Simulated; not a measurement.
# LuS2K, a composed functional: a self-consistent calculation at fixed positions

Program: an electronic-structure code (development build), plane waves with its own PAW datasets. The cell is a known structure type with other elements put in, then strained and with its atoms displaced. It was generated, and needn't be a real material.

## Input

Lengths are in Å, energies in eV and positions fractional. Keys for the starting density, mixing and convergence are left out.

```yaml
crystal:
  lattice:
    - [1.874245, 3.325851, 0.006687]
    - [-1.984559, 3.389541, 0.017673]
    - [0.015816, -2.211636, 7.622601]
  atoms:
    - { symbol: Lu, position: [0.507343, 0.508791, 0.482764] }
    - { symbol: S, position: [0.278708, 0.188204, 0.710007] }
    - { symbol: S, position: [0.800034, 0.766143, 0.314617] }
    - { symbol: K, position: [0.024671, 0.939962, 0.989719] }
kpoints:
  mp_grid: { grid: [6, 5, 3], shift: [0.5, 0.5, 0.0] }
magnetization:
  spin_polarized: false
scf:
  occupations: { method: fermi_dirac }
  lower_state_search: "off"
hamiltonian:
  pseudopotentials: { kind: paw }
  xc: { exchange: { slater: 0.18, pbe: 0.82 }, correlation: lda }
basis:
  ecutwfc: 420
```

## Result

- Free energy: -18131.6820 eV per cell, -4532.9205 eV per atom (its zero depends on the PAW datasets)
- Energy extrapolated to zero smearing: -18131.6820 eV per cell
- Valence electrons: 46
- k-points at the start of the run: 45
- Spin: not polarised

Electrons near each atom are the smooth valence density's integral over a sphere (radii in Å: Lu 1.40, S 1.32, K 1.40). The spheres may overlap, only waves up to 11 Å⁻¹ are summed, and the values aren't ionic charges.

| Atom | Electrons |
|---|---|
| Lu 1 | 22.92 |
| S 2 | 5.40 |
| S 3 | 5.56 |
| K 4 | 7.87 |

Long-wave Fourier components of the smooth valence density, as its integral over the cell times exp(-iG·r), in electrons:

| h k l | d, Å | Re | Im |
|---|---|---|---|
| 0 0 1 | 7.630 | -18.6 | -1.63 |
| 0 0 2 | 3.815 | 18.9 | 5.85 |
| 0 1 0 | 3.360 | -11.5 | 3.31 |
| 1 1 -1 | 3.317 | -12.2 | 4.63 |
| 1 0 0 | 3.264 | -12.1 | -0.11 |
| 0 1 -1 | 3.246 | 16.8 | -2.63 |
| 1 1 0 | 3.227 | 17.2 | -0.02 |
| 1 0 -1 | 3.170 | 17.0 | -2.90 |
| 0 1 1 | 2.929 | 25.8 | 3.29 |
| 1 1 -2 | 2.886 | 25.7 | -4.53 |
| 1 0 1 | 2.856 | 25.8 | -0.91 |
| 1 1 1 | 2.716 | -9.11 | 0.71 |
| 0 1 -2 | 2.715 | -9.39 | 6.04 |
| 1 0 -2 | 2.677 | -8.72 | 2.66 |

This state isn't known to be the ground state.
